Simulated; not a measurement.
# InW3Zr2, PBE with spin-orbit coupling: a self-consistent calculation at fixed positions

Program: an electronic-structure code (development build), plane waves with its own PAW datasets. The cell is a crystal's, with a point defect. It was generated, and needn't be a real material.

## Input

Lengths are in Å, energies in eV and positions fractional. Keys for the starting density, mixing and convergence are left out.

```yaml
crystal:
  lattice:
    - [-0.119964, 3.853023, 3.683843]
    - [3.760955, -0.08735, 3.651229]
    - [3.765602, 3.825055, -0.091996]
  atoms:
    - { symbol: In, position: [0.633697, 0.625414, 0.619149] }
    - { symbol: W, position: [0.112757, 0.625846, 0.63907], spin: 1, spin_axis: [0.70144, 0.71252, -0.01714] }
    - { symbol: W, position: [0.632984, 0.620196, 0.139706], spin: 1, spin_axis: [0.70144, 0.71252, -0.01714] }
    - { symbol: W, position: [0.609042, 0.139381, 0.614225], spin: 1, spin_axis: [0.70144, 0.71252, -0.01714] }
    - { symbol: Zr, position: [0.019935, 0.980913, 0.998334] }
    - { symbol: Zr, position: [0.275087, 0.238157, 0.219561] }
kpoints:
  mp_grid: { grid: [4, 4, 4], shift: [0.5, 0.0, 0.5] }
magnetization:
  noncollinear: true
  spin_orbit: true
scf:
  occupations: { method: fermi_dirac }
hamiltonian:
  pseudopotentials: { kind: paw_fr }
  xc: pbe
basis:
  ecutwfc: 420
```

## Result

- Free energy: -45196.1751 eV per cell, -7532.6958 eV per atom (its zero depends on the PAW datasets)
- Energy extrapolated to zero smearing: -45196.0844 eV per cell
- Valence electrons: 79
- k-points at the start of the run: 64
- Spin: spinor wavefunctions, with every site's spin moment under 0.01 μB

Electrons near each atom are the smooth valence density's integral over a sphere (radii in Å: In 1.40, W 1.40, Zr 1.40). The spheres may overlap, only waves up to 11 Å⁻¹ are summed, and the values aren't ionic charges.

| Atom | Electrons |
|---|---|
| In 1 | 12.20 |
| W 2 | 12.63 |
| W 3 | 12.68 |
| W 4 | 12.67 |
| Zr 5 | 10.04 |
| Zr 6 | 10.04 |

Long-wave Fourier components of the smooth valence density, as its integral over the cell times exp(-iG·r), in electrons:

| h k l | d, Å | Re | Im |
|---|---|---|---|
| 1 0 0 | 4.461 | -6.61 | 5.40 |
| 0 0 1 | 4.422 | -4.95 | 5.25 |
| 0 1 0 | 4.408 | -6.06 | 6.03 |
| 1 1 1 | 4.278 | -7.34 | -5.98 |
| 1 0 1 | 3.881 | 2.84 | -0.88 |
| 0 1 1 | 3.820 | 0.44 | -0.77 |
| 1 1 0 | 3.712 | -1.41 | 0.72 |
| 1 -1 0 | 2.765 | 10.9 | -5.29 |
| 1 0 -1 | 2.708 | 10.5 | -4.26 |
| 0 1 -1 | 2.705 | 10.8 | 0.47 |
| 1 1 2 | 2.682 | 9.55 | 3.04 |
| 2 1 1 | 2.661 | 9.44 | -0.64 |
| 1 2 1 | 2.619 | 9.23 | 1.14 |
| 1 -1 1 | 2.350 | 10.9 | -11.5 |

This state isn't known to be the ground state.
